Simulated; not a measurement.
# Si2LaRh2, a composed functional: a self-consistent calculation at fixed positions

Program: an electronic-structure code (development build), plane waves with its own PAW datasets. The cell is a known structure type with other elements put in, at an estimated volume. It was generated, and needn't be a real material.

## Input

Lengths are in Å, energies in eV and positions fractional. Keys for the starting density, mixing and convergence are left out.

```yaml
crystal:
  lattice:
    - [0.0, 4.14407684, 0.0]
    - [4.14407684, 0.0, 0.0]
    - [2.07203842, 2.07203842, -5.11969798]
  atoms:
    - { symbol: Si, position: [0.375, 0.375, 0.25] }
    - { symbol: Si, position: [0.625, 0.625, 0.75] }
    - { symbol: La, position: [0.0, 0.0, 0.0] }
    - { symbol: Rh, position: [0.75, 0.25, 0.5] }
    - { symbol: Rh, position: [0.25, 0.75, 0.5] }
kpoints:
  mp_grid: { grid: [5, 5, 4], shift: [0.5, 0.5, 0.5] }
magnetization:
  spin_polarized: false
scf:
  occupations: { method: fermi_dirac }
  lower_state_search: "off"
hamiltonian:
  pseudopotentials: { kind: paw }
  xc:
    exchange: { pbe: { weight: 1.0, kappa: 0.701, mu: 0.2084 } }
    correlation: pbesol
basis:
  ecutwfc: 420
```

## Result

- Free energy: -20326.1233 eV per cell, -4065.2247 eV per atom (its zero depends on the PAW datasets)
- Energy extrapolated to zero smearing: -20326.0785 eV per cell
- Valence electrons: 53
- k-points at the start of the run: 30
- Spin: not polarised

Electrons near each atom are the smooth valence density's integral over a sphere (radii in Å: Si 1.40, La 1.40, Rh 1.40). The spheres may overlap, only waves up to 11 Å⁻¹ are summed, and the values aren't ionic charges.

| Atom | Electrons |
|---|---|
| Si 1 | 3.74 |
| Si 2 | 3.74 |
| La 3 | 8.26 |
| Rh 4 | 16.48 |
| Rh 5 | 16.48 |

Long-wave Fourier components of the smooth valence density, as its integral over the cell times exp(-iG·r), in electrons:

| h k l | d, Å | Re | Im |
|---|---|---|---|
| 0 0 1 | 5.120 | -21.3 | 0.00 |
| 0 1 0 | 3.841 | 3.09 | 0.00 |
| 0 1 1 | 3.841 | 3.09 | 0.00 |
| 1 0 0 | 3.841 | 3.09 | 0.00 |
| 1 0 1 | 3.841 | 3.09 | 0.00 |
| 1 1 1 | 2.930 | -15.2 | 0.00 |
| 1 -1 0 | 2.930 | -15.2 | 0.00 |
| 0 1 2 | 2.635 | 4.09 | 0.00 |
| 0 1 -1 | 2.635 | 4.09 | 0.00 |
| 1 0 2 | 2.635 | 4.09 | 0.00 |
| 1 0 -1 | 2.635 | 4.09 | 0.00 |
| 0 0 2 | 2.560 | 19.9 | 0.00 |
| 1 1 0 | 2.543 | 21.1 | 0.00 |
| 1 1 2 | 2.543 | 21.1 | 0.00 |

This state isn't known to be the ground state.
